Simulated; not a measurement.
# TmS2Rb, r2SCAN with spin-orbit coupling: a self-consistent calculation at fixed positions

Program: an electronic-structure code (development build), plane waves with its own PAW datasets. The cell is a known structure type with other elements put in, at an estimated volume. It was generated, and needn't be a real material.

## Input

Lengths are in Å, energies in eV and positions fractional. Keys for the starting density, mixing and convergence are left out.

```yaml
crystal:
  lattice:
    - [2.079906, -3.602502, 0.0]
    - [-2.079906, 1.200831, 7.569122]
    - [-2.079906, -3.602502, 0.0]
  atoms:
    - { symbol: Tm, position: [0.0, 0.5, 0.5], spin: 2, spin_axis: [0.5, -0.86603, 0.0] }
    - { symbol: S, position: [0.4654, 0.6981, 0.7673] }
    - { symbol: S, position: [0.5346, 0.3019, 0.2327] }
    - { symbol: Rb, position: [0.0, 0.0, 0.0] }
kpoints:
  mp_grid: { grid: [5, 3, 5], shift: [0.5, 0.5, 0.0] }
magnetization:
  noncollinear: true
  spin_orbit: true
scf:
  occupations: { method: cold, width: 0.0514 }
hamiltonian:
  pseudopotentials: { kind: paw_fr }
  xc: r2scan
basis:
  ecutwfc: 500
```

## Result

- Free energy: -17993.0664 eV per cell, -4498.2666 eV per atom (its zero depends on the PAW datasets)
- Energy extrapolated to zero smearing: -17993.0664 eV per cell
- Valence electrons: 44
- k-points at the start of the run: 38
- Spin: spinor wavefunctions
- Total spin moment of the cell: about (1.0, -1.7, 0.0) μB

Electrons near each atom are the smooth valence density's integral over a sphere (radii in Å: Tm 1.40, S 1.32, Rb 1.40). The spheres may overlap, only waves up to 11 Å⁻¹ are summed, and the values aren't ionic charges. The spin moments are the program's own, under a smooth weight round each atom that overlaps its neighbours', so an atom can show some of a neighbour's spin and they needn't add up to the total.

| Atom | Electrons | Spin moment (x, y, z), μB |
|---|---|---|
| Tm 1 | 20.55 | 0.88, -1.52, 0.00 |
| S 2 | 5.34 | 0.02, -0.03, 0.00 |
| S 3 | 5.34 | 0.02, -0.03, 0.00 |
| Rb 4 | 7.48 | 0.00, 0.00, 0.00 |

Long-wave Fourier components of the smooth valence density, as its integral over the cell times exp(-iG·r), in electrons:

| h k l | d, Å | Re | Im |
|---|---|---|---|
| 0 1 0 | 7.569 | -16.9 | 0.00 |
| 0 2 0 | 3.785 | 16.8 | 0.00 |
| 0 0 1 | 3.558 | -11.1 | 0.00 |
| 1 -1 0 | 3.558 | -11.1 | 0.00 |
| 1 0 1 | 3.558 | -11.1 | 0.00 |
| 0 1 1 | 3.434 | 15.1 | 0.00 |
| 1 0 0 | 3.434 | 15.1 | 0.00 |
| 1 -1 1 | 3.434 | 15.1 | 0.00 |
| 1 1 1 | 3.042 | 25.0 | 0.00 |
| 0 1 -1 | 3.042 | 25.0 | 0.00 |
| 1 -2 0 | 3.042 | 25.0 | 0.00 |
| 0 2 1 | 2.822 | -8.72 | 0.00 |
| 1 1 0 | 2.822 | -8.72 | 0.00 |
| 1 -2 1 | 2.822 | -8.72 | 0.00 |

This state isn't known to be the ground state. An open f shell has many self-consistent states, and a run often ends in a higher one.
